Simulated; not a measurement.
# Se2Eu4, r2SCANh: a self-consistent calculation at fixed positions

Program: an electronic-structure code (development build), plane waves with its own PAW datasets. The cell is a known structure type with other elements put in, then strained and with its atoms displaced. It was generated, and needn't be a real material.

## Input

Lengths are in Å, energies in eV and positions fractional. Keys for the starting density, mixing and convergence are left out.

```yaml
crystal:
  lattice:
    - [5.115695, 0.074681, 0.012522]
    - [-2.493172, 4.359343, -0.020986]
    - [0.016449, -0.022335, 6.733241]
  atoms:
    - { symbol: Se, position: [0.321682, 0.653674, 0.223637] }
    - { symbol: Se, position: [0.655625, 0.30673, 0.71881] }
    - { symbol: Eu, position: [0.019665, 0.992418, 0.972523], spin: 7.0 }
    - { symbol: Eu, position: [0.079776, 0.966151, 0.507709], spin: 7.0 }
    - { symbol: Eu, position: [0.330806, 0.648328, 0.755869], spin: 7.0 }
    - { symbol: Eu, position: [0.69194, 0.380552, 0.270515], spin: 7.0 }
kpoints:
  mp_grid: { grid: [2, 3, 2], shift: [0, 0, 0] }
magnetization:
  spin_polarized: true
scf:
  occupations: { method: fermi_dirac }
hamiltonian:
  pseudopotentials: { kind: paw }
  xc: r2scanh
basis:
  ecutwfc: 500
```

## Result

The hybrid ran on the mesh above. Its free energy and density were then corrected to a 4×4×3 mesh, by adding the change that an r2SCAN run showed between the two meshes.

- Free energy: -46078.2641 eV per cell, -7679.7107 eV per atom (its zero depends on the PAW datasets)
- Valence electrons: 100
- k-points at the start of the run: 8
- Spin: collinear
- Total spin moment of the cell: about 32.1 μB

Electrons near each atom are the smooth valence density's integral over a sphere (radii in Å: Se 1.40, Eu 1.40). The spheres may overlap, only waves up to 11 Å⁻¹ are summed, and the values aren't ionic charges. The spin moments are the program's own, from other spheres that don't overlap.

| Atom | Electrons | Spin moment, μB |
|---|---|---|
| Se 1 | 15.16 | -0.05 |
| Se 2 | 15.18 | -0.07 |
| Eu 3 | 15.05 | 7.41 |
| Eu 4 | 15.12 | 7.29 |
| Eu 5 | 15.09 | 7.15 |
| Eu 6 | 15.04 | 7.06 |

Long-wave Fourier components of the smooth valence density, as its integral over the cell times exp(-iG·r), in electrons:

| h k l | d, Å | Re | Im |
|---|---|---|---|
| 0 0 1 | 6.733 | -2.02 | 3.33 |
| 1 0 0 | 4.478 | -0.03 | -7.97 |
| 0 1 0 | 4.395 | -3.86 | 3.35 |
| 1 -1 0 | 4.365 | -2.09 | -9.92 |
| 1 0 1 | 3.730 | 2.24 | -2.00 |
| 1 0 -1 | 3.727 | 1.69 | -0.90 |
| 0 1 -1 | 3.692 | -3.56 | -3.33 |
| 1 -1 1 | 3.676 | 3.40 | 11.9 |
| 0 1 1 | 3.669 | 4.77 | 10.1 |
| 1 -1 -1 | 3.650 | 3.10 | 10.1 |
| 0 0 2 | 3.366 | -22.5 | -2.18 |
| 1 0 2 | 2.692 | 31.3 | 0.04 |
| 1 0 -2 | 2.690 | 33.9 | -9.34 |
| 0 1 -2 | 2.681 | 36.8 | -1.45 |

This state isn't known to be the ground state.
